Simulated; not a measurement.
# Pb2Ti2O6, r2SCAN: a self-consistent calculation at fixed positions

Program: an electronic-structure code (development build), plane waves with its own PAW datasets. The cell matches entry 2107533 of the Crystallography Open Database, at 1.012 times its volume per atom.

## Input

Lengths are in Å, energies in eV and positions fractional. Keys for the starting density, mixing and convergence are left out.

```yaml
crystal:
  lattice:
    - [3.9863513, 3.9863513, 0.0]
    - [0.0, 3.9863513, 3.9863513]
    - [3.9863513, 0.0, 3.9863513]
  atoms:
    - { symbol: Pb, position: [0.0, 0.0, 0.0] }
    - { symbol: Pb, position: [0.5, 0.5, 0.5] }
    - { symbol: Ti, position: [0.25, 0.25, 0.25] }
    - { symbol: Ti, position: [0.75, 0.75, 0.75] }
    - { symbol: O, position: [0.0, 0.5, 0.0] }
    - { symbol: O, position: [0.5, 0.0, 0.5] }
    - { symbol: O, position: [0.0, 0.0, 0.5] }
    - { symbol: O, position: [0.5, 0.5, 0.0] }
    - { symbol: O, position: [0.0, 0.5, 0.5] }
    - { symbol: O, position: [0.5, 0.0, 0.0] }
kpoints:
  mp_grid: { grid: [4, 4, 4], shift: [0.0, 0.0, 0.0] }
magnetization:
  spin_polarized: false
scf:
  occupations: { method: cold, width: 0.0662 }
hamiltonian:
  pseudopotentials: { kind: paw }
  xc: r2scan
basis:
  ecutwfc: 500
```

## Result

- Free energy: -32271.4148 eV per cell, -3227.1415 eV per atom (its zero depends on the PAW datasets)
- Energy extrapolated to zero smearing: -32271.4148 eV per cell
- Valence electrons: 88
- k-points at the start of the run: 8
- Spin: not polarised

Electrons near each atom are the smooth valence density's integral over a sphere (radii in Å: Pb 1.40, Ti 1.40, O 0.95). The spheres may overlap, only waves up to 11 Å⁻¹ are summed, and the values aren't ionic charges.

| Atom | Electrons |
|---|---|
| Pb 1 | 11.74 |
| Pb 2 | 11.74 |
| Ti 3 | 11.65 |
| Ti 4 | 11.65 |
| O 5 | 5.71 |
| O 6 | 5.71 |
| O 7 | 5.71 |
| O 8 | 5.71 |
| O 9 | 5.71 |
| O 10 | 5.71 |

Long-wave Fourier components of the smooth valence density, as its integral over the cell times exp(-iG·r), in electrons:

| h k l | d, Å | Re | Im |
|---|---|---|---|
| 0 1 1 | 3.986 | -8.70 | 0.00 |
| 1 0 1 | 3.986 | -8.70 | 0.00 |
| 1 1 0 | 3.986 | -8.70 | 0.00 |
| 1 2 1 | 2.819 | 18.8 | 0.00 |
| 1 -1 0 | 2.819 | 18.8 | 0.00 |
| 2 1 1 | 2.819 | 18.8 | 0.00 |
| 0 1 -1 | 2.819 | 18.8 | 0.00 |
| 1 0 -1 | 2.819 | 18.8 | 0.00 |
| 1 1 2 | 2.819 | 18.8 | 0.00 |
| 0 2 0 | 2.301 | 21.4 | 0.00 |
| 0 0 2 | 2.301 | 21.4 | 0.00 |
| 2 0 0 | 2.301 | 21.4 | 0.00 |
| 2 2 2 | 2.301 | 21.4 | 0.00 |
| 0 2 2 | 1.993 | 36.2 | 0.00 |

This state isn't known to be the ground state.
